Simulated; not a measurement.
# H4In2, PBE with spin-orbit coupling: a self-consistent calculation at fixed positions

Program: an electronic-structure code (development build), plane waves with its own PAW datasets. The cell is a known structure type with other elements put in, at an estimated volume. It was generated, and needn't be a real material.

## Input

Lengths are in Å, energies in eV and positions fractional. Keys for the starting density, mixing and convergence are left out.

```yaml
crystal:
  lattice:
    - [3.922099, 0.0, 0.0]
    - [-1.961049, 3.396639, 0.0]
    - [0.0, 0.0, 4.747901]
  atoms:
    - { symbol: H, position: [0.3333, 0.6667, 0.75] }
    - { symbol: H, position: [0.6666, 0.3333, 0.25] }
    - { symbol: H, position: [0.0, 0.0, 0.0] }
    - { symbol: H, position: [0.0, 0.0, 0.5] }
    - { symbol: In, position: [0.3333, 0.6667, 0.25] }
    - { symbol: In, position: [0.6666, 0.3333, 0.75] }
kpoints:
  mp_grid: { grid: [5, 5, 4], shift: [0.0, 0.0, 0.0] }
magnetization:
  noncollinear: true
  spin_orbit: true
scf:
  occupations: { method: fermi_dirac }
hamiltonian:
  pseudopotentials: { kind: paw_fr }
  xc: pbe
basis:
  ecutwfc: 420
```

## Result

- Free energy: -11259.0215 eV per cell, -1876.5036 eV per atom (its zero depends on the PAW datasets)
- Energy extrapolated to zero smearing: -11259.0009 eV per cell
- Valence electrons: 30
- k-points at the start of the run: 27
- Spin: spinor wavefunctions, with every site's spin moment under 0.01 μB

Electrons near each atom are the smooth valence density's integral over a sphere (radii in Å: H 0.66, In 1.40). The spheres may overlap, only waves up to 11 Å⁻¹ are summed, and the values aren't ionic charges.

| Atom | Electrons |
|---|---|
| H 1 | 0.60 |
| H 2 | 0.60 |
| H 3 | 0.57 |
| H 4 | 0.57 |
| In 5 | 11.32 |
| In 6 | 11.32 |

Long-wave Fourier components of the smooth valence density, as its integral over the cell times exp(-iG·r), in electrons:

| h k l | d, Å | Re | Im |
|---|---|---|---|
| 0 1 0 | 3.397 | -7.47 | 0.00 |
| 1 -1 0 | 3.397 | -7.48 | 0.00 |
| 1 0 0 | 3.397 | -7.48 | 0.00 |
| 0 1 1 | 2.763 | 11.0 | 0.00 |
| 0 1 -1 | 2.763 | -11.0 | 0.00 |
| 1 -1 1 | 2.763 | 11.0 | 0.00 |
| 1 -1 -1 | 2.763 | -11.0 | 0.00 |
| 1 0 1 | 2.763 | -11.0 | 0.00 |
| 1 0 -1 | 2.763 | 11.0 | 0.00 |
| 0 0 2 | 2.374 | -11.9 | 0.00 |
| 1 1 0 | 1.961 | 10.9 | 0.00 |
| 1 -2 0 | 1.961 | 10.9 | 0.00 |
| 2 -1 0 | 1.961 | 10.9 | 0.01 |
| 0 1 2 | 1.946 | 5.79 | 0.00 |

This state isn't known to be the ground state.
